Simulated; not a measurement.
# FeCo, PBE with spin-orbit coupling: a self-consistent calculation at fixed positions

Program: an electronic-structure code (development build), plane waves with its own PAW datasets. The cell is a known structure type with other elements put in, at an estimated volume. It was generated, and needn't be a real material.

## Input

Lengths are in Å, energies in eV and positions fractional. Keys for the starting density, mixing and convergence are left out.

```yaml
crystal:
  lattice:
    - [2.87655837, 0.0, 0.0]
    - [0.0, 2.87655837, 0.0]
    - [0.0, 0.0, 2.87655837]
  atoms:
    - { symbol: Fe, position: [0.0, 0.0, 0.0], spin: 2.26, spin_axis: [-0.4363, 0.19864, 0.8776] }
    - { symbol: Co, position: [0.5, 0.5, 0.5], spin: 1.69, spin_axis: [-0.96857, -0.20863, 0.13543] }
kpoints:
  mp_grid: { grid: [6, 6, 6], shift: [0.5, 0.5, 0.5] }
magnetization:
  noncollinear: true
  spin_orbit: true
scf:
  occupations: { method: cold, width: 0.1213 }
hamiltonian:
  pseudopotentials: { kind: paw_fr }
  xc: pbe
basis:
  ecutwfc: 420
```

## Result

The moments were held by a constraint that the input above leaves out: spin_locking {"lock_directions": true}.

- Free energy: -9606.8625 eV per cell, -4803.4313 eV per atom (its zero depends on the PAW datasets)
- Energy extrapolated to zero smearing: -9606.8593 eV per cell
- Valence electrons: 33
- k-points at the start of the run: 108
- Spin: spinor wavefunctions
- Total spin moment of the cell: about (-2.7, 0.2, 2.6) μB

Electrons near each atom are the smooth valence density's integral over a sphere (radii in Å: Fe 1.40, Co 1.39). The spheres may overlap, only waves up to 11 Å⁻¹ are summed, and the values aren't ionic charges. The spin moments are the program's own, under a smooth weight round each atom that overlaps its neighbours', so an atom can show some of a neighbour's spin and they needn't add up to the total.

| Atom | Electrons | Spin moment (x, y, z), μB |
|---|---|---|
| Fe 1 | 15.72 | -1.15, 0.52, 2.31 |
| Co 2 | 16.76 | -1.56, -0.32, 0.26 |

Long-wave Fourier components of the smooth valence density, as its integral over the cell times exp(-iG·r), in electrons:

| h k l | d, Å | Re | Im |
|---|---|---|---|
| 0 0 1 | 2.877 | -1.18 | 0.00 |
| 0 1 0 | 2.877 | -1.18 | 0.00 |
| 1 0 0 | 2.877 | -1.18 | 0.00 |
| 0 1 1 | 2.034 | 18.1 | 0.00 |
| 0 1 -1 | 2.034 | 18.1 | 0.00 |
| 1 0 1 | 2.034 | 18.1 | 0.00 |
| 1 0 -1 | 2.034 | 18.1 | 0.00 |
| 1 1 0 | 2.034 | 18.1 | 0.00 |
| 1 -1 0 | 2.034 | 18.1 | 0.00 |
| 1 1 1 | 1.661 | -1.14 | 0.00 |
| 1 1 -1 | 1.661 | -1.14 | 0.00 |
| 1 -1 1 | 1.661 | -1.14 | 0.00 |
| 1 -1 -1 | 1.661 | -1.14 | 0.00 |
| 0 0 2 | 1.438 | 12.2 | 0.00 |
